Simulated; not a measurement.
# S4Li2Nb2, PBE: a self-consistent calculation at fixed positions

Program: an electronic-structure code (development build), plane waves with its own PAW datasets. The cell matches entry 1538423 of the Crystallography Open Database, at 0.973 times its volume per atom.

## Input

Lengths are in Å, energies in eV and positions fractional. Keys for the starting density, mixing and convergence are left out.

```yaml
crystal:
  lattice:
    - [1.650128, 2.858105, 0.0]
    - [-1.650128, 2.858105, 0.0]
    - [0.0, 0.0, 12.780939]
  atoms:
    - { symbol: S, position: [0.3333, 0.3334, 0.128] }
    - { symbol: S, position: [0.6666, 0.6667, 0.628] }
    - { symbol: S, position: [0.3333, 0.3334, 0.372] }
    - { symbol: S, position: [0.6667, 0.6667, 0.872] }
    - { symbol: Li, position: [0.0, 0.0, 0.0] }
    - { symbol: Li, position: [0.0, 0.0, 0.5] }
    - { symbol: Nb, position: [0.0, 0.0, 0.25] }
    - { symbol: Nb, position: [0.0, 0.0, 0.75] }
kpoints:
  mp_grid: { grid: [6, 6, 2], shift: [0.0, 0.0, 0.0] }
magnetization:
  spin_polarized: false
scf:
  occupations: { method: fermi_dirac }
  lower_state_search: "off"
hamiltonian:
  pseudopotentials: { kind: paw }
  xc: pbe
basis:
  ecutwfc: 420
```

## Result

- Free energy: -13132.7714 eV per cell, -1641.5964 eV per atom (its zero depends on the PAW datasets)
- Energy extrapolated to zero smearing: -13132.7703 eV per cell
- Valence electrons: 56
- k-points at the start of the run: 26
- Spin: not polarised

Electrons near each atom are the smooth valence density's integral over a sphere (radii in Å: S 1.32, Li 1.40, Nb 1.40). The spheres may overlap, only waves up to 11 Å⁻¹ are summed, and the values aren't ionic charges.

| Atom | Electrons |
|---|---|
| S 1 | 5.60 |
| S 2 | 5.60 |
| S 3 | 5.60 |
| S 4 | 5.60 |
| Li 5 | 2.95 |
| Li 6 | 2.95 |
| Nb 7 | 11.60 |
| Nb 8 | 11.60 |

Long-wave Fourier components of the smooth valence density, as its integral over the cell times exp(-iG·r), in electrons:

| h k l | d, Å | Re | Im |
|---|---|---|---|
| 0 0 2 | 6.391 | -17.7 | 0.00 |
| 0 0 4 | 3.195 | 6.63 | 0.00 |
| 0 1 0 | 2.858 | 11.6 | 0.00 |
| 1 0 0 | 2.858 | 11.6 | 0.00 |
| 1 1 0 | 2.858 | 11.6 | 0.00 |
| 0 1 1 | 2.789 | -5.74 | 0.00 |
| 0 1 -1 | 2.789 | 5.74 | 0.00 |
| 1 0 1 | 2.789 | -5.74 | 0.00 |
| 1 0 -1 | 2.789 | 5.74 | 0.00 |
| 1 1 1 | 2.789 | 5.74 | 0.00 |
| 1 1 -1 | 2.789 | -5.74 | 0.00 |
| 0 1 2 | 2.609 | -7.79 | 0.00 |
| 0 1 -2 | 2.609 | -7.79 | 0.00 |
| 1 0 2 | 2.609 | -7.79 | 0.00 |

This state isn't known to be the ground state.
